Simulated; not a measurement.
# Se4Sc4, PBE: a self-consistent calculation at fixed positions

Program: an electronic-structure code (development build), plane waves with its own PAW datasets. The cell is a known structure type with other elements put in, then strained and with its atoms displaced. It was generated, and needn't be a real material.

## Input

Lengths are in Å, energies in eV and positions fractional. Keys for the starting density, mixing and convergence are left out.

```yaml
crystal:
  lattice:
    - [3.766814, 0.042663, 0.003699]
    - [-1.84646, 3.351236, -0.058249]
    - [0.012282, -0.216216, 13.004987]
  atoms:
    - { symbol: Se, position: [0.303634, 0.602447, 0.267705] }
    - { symbol: Se, position: [0.583299, 0.292705, 0.740868] }
    - { symbol: Se, position: [0.971282, 0.950343, 0.012657] }
    - { symbol: Se, position: [0.050314, 0.099272, 0.495048] }
    - { symbol: Sc, position: [0.399536, 0.700331, 0.624908] }
    - { symbol: Sc, position: [0.608224, 0.29912, 0.098194] }
    - { symbol: Sc, position: [0.354334, 0.673465, 0.871335] }
    - { symbol: Sc, position: [0.656125, 0.317116, 0.373315] }
kpoints:
  mp_grid: { grid: [5, 5, 2], shift: [0.5, 0.0, 0.5] }
magnetization:
  spin_polarized: false
scf:
  occupations: { method: fermi_dirac }
  lower_state_search: "off"
hamiltonian:
  pseudopotentials: { kind: paw }
  xc: pbe
basis:
  ecutwfc: 420
```

## Result

- Free energy: -30430.6091 eV per cell, -3803.8261 eV per atom (its zero depends on the PAW datasets)
- Energy extrapolated to zero smearing: -30430.5298 eV per cell
- Valence electrons: 108
- k-points at the start of the run: 25
- Spin: not polarised

Electrons near each atom are the smooth valence density's integral over a sphere (radii in Å: Se 1.40, Sc 1.40). The spheres may overlap, only waves up to 11 Å⁻¹ are summed, and the values aren't ionic charges.

| Atom | Electrons |
|---|---|
| Se 1 | 15.21 |
| Se 2 | 15.30 |
| Se 3 | 15.40 |
| Se 4 | 15.27 |
| Sc 5 | 9.73 |
| Sc 6 | 9.80 |
| Sc 7 | 9.58 |
| Sc 8 | 9.78 |

Long-wave Fourier components of the smooth valence density, as the integral over the cell of the density times exp(-iG·r), in electrons:

| h k l | d, Å | Re | Im |
|---|---|---|---|
| 0 0 1 | 12.999 | -1.62 | -0.21 |
| 0 0 2 | 6.500 | 2.73 | 0.69 |
| 0 0 3 | 4.333 | 9.57 | -7.15 |
| 0 1 0 | 3.370 | -2.11 | -7.75 |
| 1 0 0 | 3.320 | -10.5 | -6.20 |
| 0 1 -1 | 3.289 | 1.46 | 4.39 |
| 1 -1 0 | 3.257 | 4.99 | 2.34 |
| 0 0 4 | 3.250 | 18.4 | -9.75 |
| 0 1 1 | 3.236 | 3.29 | 13.1 |
| 1 0 -1 | 3.227 | 3.94 | 13.7 |
| 1 0 1 | 3.205 | -2.62 | -3.36 |
| 1 -1 1 | 3.173 | 6.21 | -7.23 |
| 1 -1 -1 | 3.146 | -4.27 | -6.66 |
| 0 1 -2 | 3.034 | 31.5 | 3.25 |

This state isn't known to be the ground state.
